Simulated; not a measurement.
# HgS4Si, a composed functional: a self-consistent calculation at fixed positions

Program: an electronic-structure code (development build), plane waves with its own PAW datasets. The cell is a known structure type with other elements put in, at an estimated volume. It was generated, and needn't be a real material.

## Input

Lengths are in Å, energies in eV and positions fractional. Keys for the starting density, mixing and convergence are left out.

```yaml
crystal:
  lattice:
    - [0.0, 0.0, 4.203324]
    - [5.572074, -5.572074, 2.101662]
    - [5.572074, 5.572074, -2.101662]
  atoms:
    - { symbol: Hg, position: [0.0, 0.0, 0.0] }
    - { symbol: S, position: [0.424, 0.014, 0.282] }
    - { symbol: S, position: [0.562, 0.282, 0.986] }
    - { symbol: S, position: [0.156, 0.986, 0.718] }
    - { symbol: S, position: [0.858, 0.718, 0.014] }
    - { symbol: Si, position: [0.75, 0.5, 0.5] }
kpoints:
  mp_grid: { grid: [3, 1, 1], shift: [0, 0, 0] }
magnetization:
  spin_polarized: false
scf:
  occupations: { method: fermi_dirac }
hamiltonian:
  pseudopotentials: { kind: paw }
  xc:
    exchange: hjs_pbesol
    correlation: pbesol
    exx: { coeff: 0.239, omega: 0.238 }
basis:
  ecutwfc: 420
```

## Result

The hybrid ran on the mesh above. Its free energy and density were then corrected to a 5×3×3 mesh, by adding the change that a PBEsol run showed between the two meshes.

- Free energy: -17879.6932 eV per cell, -2979.9489 eV per atom (its zero depends on the PAW datasets)
- Valence electrons: 48
- k-points at the start of the run: 2
- Spin: not polarised

Electrons near each atom are the smooth valence density's integral over a sphere (radii in Å: Hg 1.40, S 1.32, Si 1.40). The spheres may overlap, only waves up to 11 Å⁻¹ are summed, and the values aren't ionic charges.

| Atom | Electrons |
|---|---|
| Hg 1 | 18.56 |
| S 2 | 4.85 |
| S 3 | 4.85 |
| S 4 | 4.85 |
| S 5 | 4.85 |
| Si 6 | 2.25 |

Long-wave Fourier components of the smooth valence density, as its integral over the cell times exp(-iG·r), in electrons:

| h k l | d, Å | Re | Im |
|---|---|---|---|
| 0 0 1 | 7.880 | 23.9 | 0.01 |
| 0 1 0 | 7.880 | 24.0 | 0.01 |
| 0 1 1 | 5.572 | 15.6 | 0.01 |
| 0 1 -1 | 5.572 | 15.6 | 0.00 |
| 0 0 2 | 3.940 | 16.9 | -0.01 |
| 0 2 0 | 3.940 | 16.9 | 0.00 |
| 1 0 0 | 3.933 | 12.5 | 0.90 |
| 1 0 -1 | 3.933 | 12.6 | -0.91 |
| 1 1 0 | 3.933 | 12.6 | -0.85 |
| 1 1 -1 | 3.933 | 12.6 | 0.87 |
| 0 1 2 | 3.524 | 6.85 | 0.00 |
| 0 1 -2 | 3.524 | 4.25 | 0.03 |
| 0 2 1 | 3.524 | 4.26 | 0.00 |
| 0 2 -1 | 3.524 | 6.82 | -0.03 |

This state isn't known to be the ground state.
